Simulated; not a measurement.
# H4I5O2K2, a composed functional: a self-consistent calculation at fixed positions

Program: an electronic-structure code (development build), plane waves with its own PAW datasets. The cell is a crystal's, with a point defect. It was generated, and needn't be a real material.

## Input

Lengths are in Å, energies in eV and positions fractional. Keys for the starting density, mixing and convergence are left out.

```yaml
crystal:
  lattice:
    - [4.666804, -0.038112, -0.012518]
    - [-0.08272, 9.948552, -0.006908]
    - [0.295533, -0.008549, 8.606824]
  atoms:
    - { symbol: H, position: [0.370094, 0.79022, 0.384983] }
    - { symbol: H, position: [0.89648, 0.198996, 0.87762] }
    - { symbol: H, position: [0.385098, 0.640336, 0.3285] }
    - { symbol: H, position: [0.866419, 0.338339, 0.827872] }
    - { symbol: I, position: [0.406658, 0.022464, 0.996463] }
    - { symbol: I, position: [0.884381, 0.959912, 0.504749] }
    - { symbol: O, position: [0.385055, 0.733874, 0.29258] }
    - { symbol: O, position: [0.906527, 0.266487, 0.789209] }
    - { symbol: I, position: [0.926486, 0.453835, 0.409448] }
    - { symbol: K, position: [0.911905, 0.772689, 0.121001] }
    - { symbol: K, position: [0.426957, 0.24188, 0.62305] }
    - { symbol: I, position: [0.179226, 0.243865, 0.208341] }
    - { symbol: I, position: [0.670494, 0.754838, 0.703736] }
kpoints:
  mp_grid: { grid: [4, 2, 2], shift: [0.5, 0.5, 0.0] }
magnetization:
  spin_polarized: false
scf:
  occupations: { method: methfessel_paxton, width: 0.2 }
  lower_state_search: "off"
hamiltonian:
  pseudopotentials: { kind: paw }
  xc: { exchange: rpbe, correlation: pbe }
basis:
  ecutwfc: 420
```

## Result

- Free energy: -41901.6215 eV per cell, -3223.2017 eV per atom (its zero depends on the PAW datasets)
- Energy extrapolated to zero smearing: -41901.6097 eV per cell
- Valence electrons: 119
- k-points at the start of the run: 8
- Spin: not polarised

Electrons near each atom are the smooth valence density's integral over a sphere (radii in Å: H 0.66, I 1.40, O 0.95, K 1.40). The spheres may overlap, only waves up to 11 Å⁻¹ are summed, and the values aren't ionic charges.

| Atom | Electrons |
|---|---|
| H 1 | 1.03 |
| H 2 | 0.93 |
| H 3 | 1.02 |
| H 4 | 1.58 |
| I 5 | 15.08 |
| I 6 | 15.11 |
| O 7 | 5.99 |
| O 8 | 6.12 |
| I 9 | 15.08 |
| K 10 | 7.81 |
| K 11 | 7.82 |
| I 12 | 15.00 |
| I 13 | 15.08 |

Long-wave Fourier components of the smooth valence density, as its integral over the cell times exp(-iG·r), in electrons:

| h k l | d, Å | Re | Im |
|---|---|---|---|
| 0 1 0 | 9.947 | 17.2 | -2.92 |
| 0 0 1 | 8.608 | -14.0 | -7.66 |
| 0 1 -1 | 6.514 | 20.7 | -12.2 |
| 0 1 1 | 6.504 | 5.58 | 3.84 |
| 0 2 0 | 4.974 | -16.6 | 11.3 |
| 1 0 0 | 4.664 | 10.4 | 7.12 |
| 0 2 -1 | 4.309 | -8.67 | -8.16 |
| 0 2 1 | 4.304 | -6.38 | -19.4 |
| 0 0 2 | 4.304 | -0.26 | -7.31 |
| 1 -1 0 | 4.250 | 10.7 | 5.94 |
| 1 1 0 | 4.197 | -33.9 | -13.7 |
| 1 0 1 | 4.156 | -37.2 | -34.5 |
| 1 0 -1 | 4.048 | 6.58 | -3.97 |
| 0 1 -2 | 3.952 | 16.1 | 13.6 |

This state isn't known to be the ground state.
